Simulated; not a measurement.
# LiZnP, PBEsol: a self-consistent calculation at fixed positions

Program: an electronic-structure code (development build), plane waves with its own PAW datasets. The cell is strained, with displaced atoms. It was generated, and needn't be a real material.

## Input

Lengths are in Å, energies in eV and positions fractional. Keys for the starting density, mixing and convergence are left out.

```yaml
crystal:
  lattice:
    - [-0.042697, 2.93108, 2.90244]
    - [2.88422, -0.017945, 2.877688]
    - [2.905135, 2.927242, -0.03886]
  atoms:
    - { symbol: Li, position: [0.79663, 0.783668, 0.675598] }
    - { symbol: Zn, position: [0.293333, 0.278217, 0.270959] }
    - { symbol: P, position: [0.057592, 0.002842, 0.920579] }
kpoints:
  mp_grid: { grid: [5, 5, 5], shift: [0.0, 0.0, 0.0] }
magnetization:
  spin_polarized: false
scf:
  occupations: { method: fermi_dirac, width: 0.018 }
  lower_state_search: "off"
hamiltonian:
  pseudopotentials: { kind: paw }
  xc: pbesol
basis:
  ecutwfc: 420
```

## Result

- Free energy: -4225.1497 eV per cell, -1408.3832 eV per atom (its zero depends on the PAW datasets)
- Energy extrapolated to zero smearing: -4225.1497 eV per cell
- Valence electrons: 20
- k-points at the start of the run: 63
- Spin: not polarised

Electrons near each atom are the smooth valence density's integral over a sphere (radii in Å: Li 1.40, Zn 1.40, P 1.39). The spheres may overlap, only waves up to 11 Å⁻¹ are summed, and the values aren't ionic charges.

| Atom | Electrons |
|---|---|
| Li 1 | 2.94 |
| Zn 2 | 11.33 |
| P 3 | 4.63 |

Long-wave Fourier components of the smooth valence density, as the integral over the cell of the density times exp(-iG·r), in electrons:

| h k l | d, Å | Re | Im |
|---|---|---|---|
| 1 0 0 | 3.401 | 0.34 | -7.56 |
| 0 0 1 | 3.395 | -0.02 | -5.97 |
| 0 1 0 | 3.362 | 1.13 | -6.88 |
| 1 1 1 | 3.334 | 6.98 | 5.72 |
| 1 0 1 | 2.938 | -7.72 | 3.20 |
| 0 1 1 | 2.915 | -8.15 | 2.87 |
| 1 1 0 | 2.909 | -7.46 | 3.84 |
| 1 0 -1 | 2.082 | 7.85 | -2.23 |
| 1 -1 0 | 2.077 | 8.42 | -0.87 |
| 0 1 -1 | 2.072 | 8.01 | -1.42 |
| 2 1 1 | 2.062 | 6.07 | -5.53 |
| 1 1 2 | 2.062 | 6.57 | -3.48 |
| 1 2 1 | 2.037 | 6.48 | -4.82 |
| 2 0 1 | 1.774 | 3.42 | 3.12 |

This state isn't known to be the ground state.
